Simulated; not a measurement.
# Ge2O8Cd2Li4, a composed functional: a self-consistent calculation at fixed positions

Program: an electronic-structure code (development build), plane waves with its own PAW datasets. The cell is disordered. It was generated, and needn't be a real material.

## Input

Lengths are in Å, energies in eV and positions fractional. Keys for the starting density, mixing and convergence are left out.

```yaml
crystal:
  lattice:
    - [6.009861, 0.536691, -0.279021]
    - [0.702988, 5.743853, 0.36186]
    - [-0.511197, 1.171513, 5.855819]
  atoms:
    - { symbol: Ge, position: [0.871298, 0.943889, 0.345584] }
    - { symbol: Ge, position: [0.725596, 0.895334, 0.726427] }
    - { symbol: O, position: [0.90029, 0.40024, 0.178266] }
    - { symbol: O, position: [0.199745, 0.031316, 0.403032] }
    - { symbol: O, position: [0.95209, 0.527636, 0.88151] }
    - { symbol: O, position: [0.052192, 0.5986, 0.602706] }
    - { symbol: O, position: [0.989763, 0.157244, 0.5834] }
    - { symbol: O, position: [0.946035, 0.788464, 0.061432] }
    - { symbol: Cd, position: [0.146873, 0.096361, 0.997748] }
    - { symbol: Cd, position: [0.583657, 0.730223, 0.13353] }
    - { symbol: Li, position: [0.400658, 0.677153, 0.649283] }
    - { symbol: Li, position: [0.351422, 0.242105, 0.617289] }
    - { symbol: Li, position: [0.249403, 0.471811, 0.165734] }
    - { symbol: Li, position: [0.612661, 0.285958, 0.9973] }
    - { symbol: O, position: [0.504008, 0.970545, 0.390605] }
    - { symbol: O, position: [0.711839, 0.288046, 0.648085] }
kpoints:
  mp_grid: { grid: [3, 4, 3], shift: [0.0, 0.0, 0.0] }
magnetization:
  spin_polarized: false
scf:
  occupations: { method: cold, width: 0.1553 }
  lower_state_search: "off"
hamiltonian:
  pseudopotentials: { kind: paw }
  xc: { exchange: b88, correlation: pbe }
basis:
  ecutwfc: 420
```

## Result

- Free energy: -30509.4634 eV per cell, -1906.8415 eV per atom (its zero depends on the PAW datasets)
- Energy extrapolated to zero smearing: -30509.4686 eV per cell
- Valence electrons: 128
- k-points at the start of the run: 19
- Spin: not polarised

Electrons near each atom are the smooth valence density's integral over a sphere (radii in Å: Ge 1.40, O 0.95, Cd 1.40, Li 1.40). The spheres may overlap, only waves up to 11 Å⁻¹ are summed, and the values aren't ionic charges.

| Atom | Electrons |
|---|---|
| Ge 1 | 12.94 |
| Ge 2 | 12.94 |
| O 3 | 5.44 |
| O 4 | 5.51 |
| O 5 | 5.41 |
| O 6 | 5.46 |
| O 7 | 5.38 |
| O 8 | 5.56 |
| Cd 9 | 18.67 |
| Cd 10 | 18.81 |
| Li 11 | 2.72 |
| Li 12 | 2.78 |
| Li 13 | 2.68 |
| Li 14 | 2.77 |
| O 15 | 5.52 |
| O 16 | 5.46 |

Long-wave Fourier components of the smooth valence density, as the integral over the cell of the density times exp(-iG·r), in electrons:

| h k l | d, Å | Re | Im |
|---|---|---|---|
| 1 0 0 | 5.823 | 17.5 | 17.2 |
| 0 0 1 | 5.726 | 11.3 | -8.69 |
| 0 1 0 | 5.455 | 28.7 | 12.2 |
| 0 1 1 | 4.638 | 3.87 | -0.57 |
| 1 1 0 | 4.572 | -14.6 | -16.1 |
| 1 0 -1 | 4.486 | 2.92 | -10.1 |
| 1 0 1 | 3.772 | 0.21 | -0.73 |
| 1 1 1 | 3.752 | -20.9 | -23.8 |
| 1 -1 0 | 3.573 | 22.3 | 12.8 |
| 1 -1 -1 | 3.515 | 12.2 | 6.19 |
| 0 1 -1 | 3.498 | -16.7 | 9.70 |
| 1 1 -1 | 3.417 | 5.71 | -20.1 |
| 2 0 0 | 2.912 | 4.89 | -13.9 |
| 0 1 2 | 2.882 | 13.6 | 5.41 |

This state isn't known to be the ground state.
